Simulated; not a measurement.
# GeMg2, r2SCAN with spin-orbit coupling: a self-consistent calculation at fixed positions

Program: an electronic-structure code (development build), plane waves with its own PAW datasets. The cell is a known structure type with other elements put in, at an estimated volume. It was generated, and needn't be a real material.

## Input

Lengths are in Å, energies in eV and positions fractional. Keys for the starting density, mixing and convergence are left out.

```yaml
crystal:
  lattice:
    - [0.0, 3.261416, 3.261416]
    - [3.261416, 0.0, 3.261416]
    - [3.261416, 3.261416, 0.0]
  atoms:
    - { symbol: Ge, position: [0.0, 0.0, 0.0] }
    - { symbol: Mg, position: [0.25, 0.25, 0.25] }
    - { symbol: Mg, position: [0.75, 0.75, 0.75] }
kpoints:
  mp_grid: { grid: [5, 5, 5], shift: [0.0, 0.0, 0.0] }
magnetization:
  noncollinear: true
  spin_orbit: true
scf:
  occupations: { method: fermi_dirac, width: 0.0148 }
hamiltonian:
  pseudopotentials: { kind: paw_fr }
  xc: r2scan
basis:
  ecutwfc: 500
```

## Result

- Free energy: -8153.7802 eV per cell, -2717.9267 eV per atom (its zero depends on the PAW datasets)
- Energy extrapolated to zero smearing: -8153.7802 eV per cell
- Valence electrons: 34
- k-points at the start of the run: 10
- Spin: spinor wavefunctions, with every site's spin moment under 0.01 μB

Electrons near each atom are the smooth valence density's integral over a sphere (radii in Å: Ge 1.40, Mg 1.40). The spheres may overlap, only waves up to 11 Å⁻¹ are summed, and the values aren't ionic charges.

| Atom | Electrons |
|---|---|
| Ge 1 | 12.97 |
| Mg 2 | 8.83 |
| Mg 3 | 8.83 |

Long-wave Fourier components of the smooth valence density, as its integral over the cell times exp(-iG·r), in electrons:

| h k l | d, Å | Re | Im |
|---|---|---|---|
| 0 0 1 | 3.766 | 11.0 | 0.00 |
| 0 1 0 | 3.766 | 11.0 | 0.00 |
| 1 0 0 | 3.766 | 11.0 | 0.00 |
| 1 1 1 | 3.766 | 11.0 | 0.00 |
| 0 1 1 | 3.261 | -4.38 | 0.00 |
| 1 0 1 | 3.261 | -4.38 | 0.00 |
| 1 1 0 | 3.261 | -4.38 | 0.00 |
| 0 1 -1 | 2.306 | 20.5 | 0.00 |
| 1 0 -1 | 2.306 | 20.5 | 0.00 |
| 1 1 2 | 2.306 | 20.5 | 0.00 |
| 1 2 1 | 2.306 | 20.5 | 0.00 |
| 1 -1 0 | 2.306 | 20.5 | 0.00 |
| 2 1 1 | 2.306 | 20.5 | 0.00 |
| 0 1 2 | 1.967 | 7.05 | 0.00 |

This state isn't known to be the ground state.
